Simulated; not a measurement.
# Ga2Na2Se4K4, PBE: a self-consistent calculation at fixed positions

Program: an electronic-structure code (development build), plane waves with its own PAW datasets. The cell is a known structure type with other elements put in, then strained and with its atoms displaced. It was generated, and needn't be a real material.

## Input

Lengths are in Å, energies in eV and positions fractional. Keys for the starting density, mixing and convergence are left out.

```yaml
crystal:
  lattice:
    - [-0.063144, -0.025723, 6.505619]
    - [6.968982, 0.014361, -0.065235]
    - [3.531797, 7.683204, -3.314542]
  atoms:
    - { symbol: Ga, position: [0.746746, 0.506484, 0.998752] }
    - { symbol: Ga, position: [0.259788, 0.498601, 0.00728] }
    - { symbol: Na, position: [0.243788, 0.999377, 0.996072] }
    - { symbol: Na, position: [0.745794, 0.007022, 0.002159] }
    - { symbol: Se, position: [0.590059, 0.605018, 0.181673] }
    - { symbol: Se, position: [0.404871, 0.393502, 0.814262] }
    - { symbol: Se, position: [0.907733, 0.792911, 0.819917] }
    - { symbol: Se, position: [0.100258, 0.195751, 0.192984] }
    - { symbol: K, position: [0.820153, 0.414472, 0.649578] }
    - { symbol: K, position: [0.178255, 0.576981, 0.359344] }
    - { symbol: K, position: [0.682544, 0.065386, 0.351609] }
    - { symbol: K, position: [0.325203, 0.931068, 0.649064] }
kpoints:
  mp_grid: { grid: [3, 3, 3], shift: [0.0, 0.5, 0.0] }
magnetization:
  spin_polarized: false
scf:
  occupations: { method: fermi_dirac }
  lower_state_search: "off"
hamiltonian:
  pseudopotentials: { kind: paw }
  xc: pbe
basis:
  ecutwfc: 420
```

## Result

- Free energy: -38573.7979 eV per cell, -3214.4832 eV per atom (its zero depends on the PAW datasets)
- Energy extrapolated to zero smearing: -38573.7580 eV per cell
- Valence electrons: 144
- k-points at the start of the run: 14
- Spin: not polarised

Electrons near each atom are the smooth valence density's integral over a sphere (radii in Å: Ga 1.40, Na 1.40, Se 1.40, K 1.40). The spheres may overlap, only waves up to 11 Å⁻¹ are summed, and the values aren't ionic charges.

| Atom | Electrons |
|---|---|
| Ga 1 | 12.08 |
| Ga 2 | 12.09 |
| Na 3 | 8.29 |
| Na 4 | 8.29 |
| Se 5 | 15.10 |
| Se 6 | 15.07 |
| Se 7 | 15.06 |
| Se 8 | 15.03 |
| K 9 | 7.84 |
| K 10 | 7.83 |
| K 11 | 7.83 |
| K 12 | 7.82 |

Long-wave Fourier components of the smooth valence density, as its integral over the cell times exp(-iG·r), in electrons:

| h k l | d, Å | Re | Im |
|---|---|---|---|
| 0 0 1 | 7.663 | 45.7 | -0.39 |
| 0 1 1 | 6.353 | -21.6 | 0.65 |
| 0 1 0 | 6.334 | -20.8 | 0.02 |
| 1 0 -1 | 6.004 | -0.70 | 0.69 |
| 1 0 0 | 5.971 | -1.22 | -0.79 |
| 1 -1 -1 | 4.801 | 1.90 | 0.14 |
| 1 1 0 | 4.710 | 1.98 | 0.12 |
| 0 1 2 | 4.128 | -5.37 | 2.92 |
| 0 1 -1 | 4.112 | -4.08 | 1.77 |
| 1 -1 -2 | 4.084 | -25.0 | -0.29 |
| 1 -1 0 | 4.053 | 27.3 | -0.41 |
| 1 0 -2 | 4.033 | -0.42 | -1.27 |
| 1 1 -1 | 4.018 | 25.1 | 0.70 |
| 1 1 1 | 4.008 | -23.4 | -0.02 |

This state isn't known to be the ground state.
